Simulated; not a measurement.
# K3Zr2Hf, a composed functional: a self-consistent calculation at fixed positions

Program: an electronic-structure code (development build), plane waves with its own PAW datasets. The cell is a crystal's, with a point defect. It was generated, and needn't be a real material.

## Input

Lengths are in Å, energies in eV and positions fractional. Keys for the starting density, mixing and convergence are left out.

```yaml
crystal:
  lattice:
    - [3.104874, 5.604437, -0.061585]
    - [3.436968, -5.796365, 0.142895]
    - [-0.085745, 0.124622, -6.568617]
  atoms:
    - { symbol: K, position: [0.668125, 0.361707, 0.767471] }
    - { symbol: K, position: [0.338754, 0.628436, 0.250593] }
    - { symbol: Zr, position: [0.285458, 0.654565, 0.766445] }
    - { symbol: Zr, position: [0.659654, 0.320455, 0.253841] }
    - { symbol: K, position: [0.019494, 0.017308, 0.98637] }
    - { symbol: Hf, position: [0.978643, 0.990197, 0.488581] }
kpoints:
  mp_grid: { grid: [2, 2, 2], shift: [0, 0, 0] }
magnetization:
  spin_polarized: false
scf:
  occupations: { method: fermi_dirac }
hamiltonian:
  pseudopotentials: { kind: paw }
  xc:
    exchange: pbe
    correlation: pbe
    exx: [{ coeff: 0.366, omega: 0.598 }, { coeff: 0.033 }]
basis:
  ecutwfc: 420
```

## Result

The hybrid ran on the mesh above. Its free energy and density were then corrected to a 3×3×3 mesh, by adding the change that a PBE run showed between the two meshes.

- Free energy: -28700.4860 eV per cell, -4783.4143 eV per atom (its zero depends on the PAW datasets)
- Valence electrons: 77
- k-points at the start of the run: 8
- Spin: not polarised

Electrons near each atom are the smooth valence density's integral over a sphere (radii in Å: K 1.40, Zr 1.40, Hf 1.40). The spheres may overlap, only waves up to 11 Å⁻¹ are summed, and the values aren't ionic charges.

| Atom | Electrons |
|---|---|
| K 1 | 7.90 |
| K 2 | 7.90 |
| Zr 3 | 9.67 |
| Zr 4 | 9.66 |
| K 5 | 7.90 |
| Hf 6 | 23.48 |

Long-wave Fourier components of the smooth valence density, as its integral over the cell times exp(-iG·r), in electrons:

| h k l | d, Å | Re | Im |
|---|---|---|---|
| 0 0 1 | 6.564 | -14.2 | -1.14 |
| 0 1 0 | 5.812 | 10.7 | -0.45 |
| 1 -1 0 | 5.690 | 14.1 | 0.69 |
| 1 0 0 | 5.529 | 15.1 | 1.05 |
| 0 1 -1 | 4.439 | -10.9 | 0.04 |
| 1 -1 1 | 4.378 | -15.3 | -4.26 |
| 0 1 1 | 4.268 | -19.0 | -3.32 |
| 1 0 -1 | 4.235 | -18.0 | -5.69 |
| 1 -1 -1 | 4.225 | -14.5 | 1.22 |
| 1 0 1 | 4.223 | -10.7 | -1.98 |
| 1 -2 0 | 3.366 | 46.6 | 0.11 |
| 0 0 2 | 3.282 | 0.15 | 6.27 |
| 1 1 0 | 3.266 | 45.5 | 5.48 |
| 2 -1 0 | 3.201 | 44.4 | 5.31 |

This state isn't known to be the ground state.
